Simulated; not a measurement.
# Ir4Se8, a composed functional: a self-consistent calculation at fixed positions

Program: an electronic-structure code (development build), plane waves with its own PAW datasets. The cell is a known structure type with other elements put in, then strained and with its atoms displaced. It was generated, and needn't be a real material.

## Input

Lengths are in Å, energies in eV and positions fractional. Keys for the starting density, mixing and convergence are left out.

```yaml
crystal:
  lattice:
    - [5.886962, -0.014872, 0.013024]
    - [-0.014872, 5.933086, 0.085142]
    - [0.013024, 0.085142, 5.854232]
  atoms:
    - { symbol: Ir, position: [0.991057, 0.992366, 0.995705] }
    - { symbol: Ir, position: [0.447318, 0.975564, 0.46874] }
    - { symbol: Ir, position: [0.456951, 0.511234, 0.008096] }
    - { symbol: Ir, position: [0.980448, 0.497502, 0.525753] }
    - { symbol: Se, position: [0.393769, 0.40647, 0.352324] }
    - { symbol: Se, position: [0.109059, 0.596352, 0.871863] }
    - { symbol: Se, position: [0.924671, 0.150766, 0.588993] }
    - { symbol: Se, position: [0.588301, 0.857698, 0.087503] }
    - { symbol: Se, position: [0.62397, 0.601135, 0.606155] }
    - { symbol: Se, position: [0.859658, 0.377748, 0.119122] }
    - { symbol: Se, position: [0.112538, 0.875806, 0.344606] }
    - { symbol: Se, position: [0.401849, 0.167279, 0.872276] }
kpoints:
  mp_grid: { grid: [3, 3, 3], shift: [0.0, 0.0, 0.5] }
magnetization:
  spin_polarized: false
scf:
  occupations: { method: fermi_dirac, width: 0.0146 }
  lower_state_search: "off"
hamiltonian:
  pseudopotentials: { kind: paw }
  xc: { exchange: r2scan, correlation: pbe }
basis:
  ecutwfc: 500
```

## Result

- Free energy: -91604.3004 eV per cell, -7633.6917 eV per atom (its zero depends on the PAW datasets)
- Energy extrapolated to zero smearing: -91604.2976 eV per cell
- Valence electrons: 196
- k-points at the start of the run: 14
- Spin: not polarised

Electrons near each atom are the smooth valence density's integral over a sphere (radii in Å: Ir 1.40, Se 1.40). The spheres may overlap, only waves up to 11 Å⁻¹ are summed, and the values aren't ionic charges.

| Atom | Electrons |
|---|---|
| Ir 1 | 16.18 |
| Ir 2 | 16.18 |
| Ir 3 | 16.97 |
| Ir 4 | 16.76 |
| Se 5 | 15.72 |
| Se 6 | 15.71 |
| Se 7 | 15.67 |
| Se 8 | 15.50 |
| Se 9 | 15.54 |
| Se 10 | 15.25 |
| Se 11 | 15.80 |
| Se 12 | 15.44 |

Long-wave Fourier components of the smooth valence density, as its integral over the cell times exp(-iG·r), in electrons:

| h k l | d, Å | Re | Im |
|---|---|---|---|
| 0 1 0 | 5.931 | -10.8 | -0.31 |
| 1 0 0 | 5.887 | -0.26 | -6.38 |
| 0 0 1 | 5.852 | 2.94 | -4.28 |
| 0 1 1 | 4.227 | 5.51 | -4.72 |
| 1 -1 0 | 4.189 | 2.14 | -0.59 |
| 1 1 0 | 4.168 | 5.20 | -8.58 |
| 1 0 1 | 4.160 | -7.56 | 5.00 |
| 1 0 -1 | 4.141 | -4.09 | -6.10 |
| 0 1 -1 | 4.107 | -4.44 | 6.98 |
| 1 -1 -1 | 3.434 | 9.65 | 6.78 |
| 1 1 1 | 3.433 | 2.78 | 5.02 |
| 1 -1 1 | 3.379 | 7.09 | 4.93 |
| 1 1 -1 | 3.358 | 7.79 | 26.4 |
| 0 2 0 | 2.966 | 39.2 | 5.01 |

This state isn't known to be the ground state.
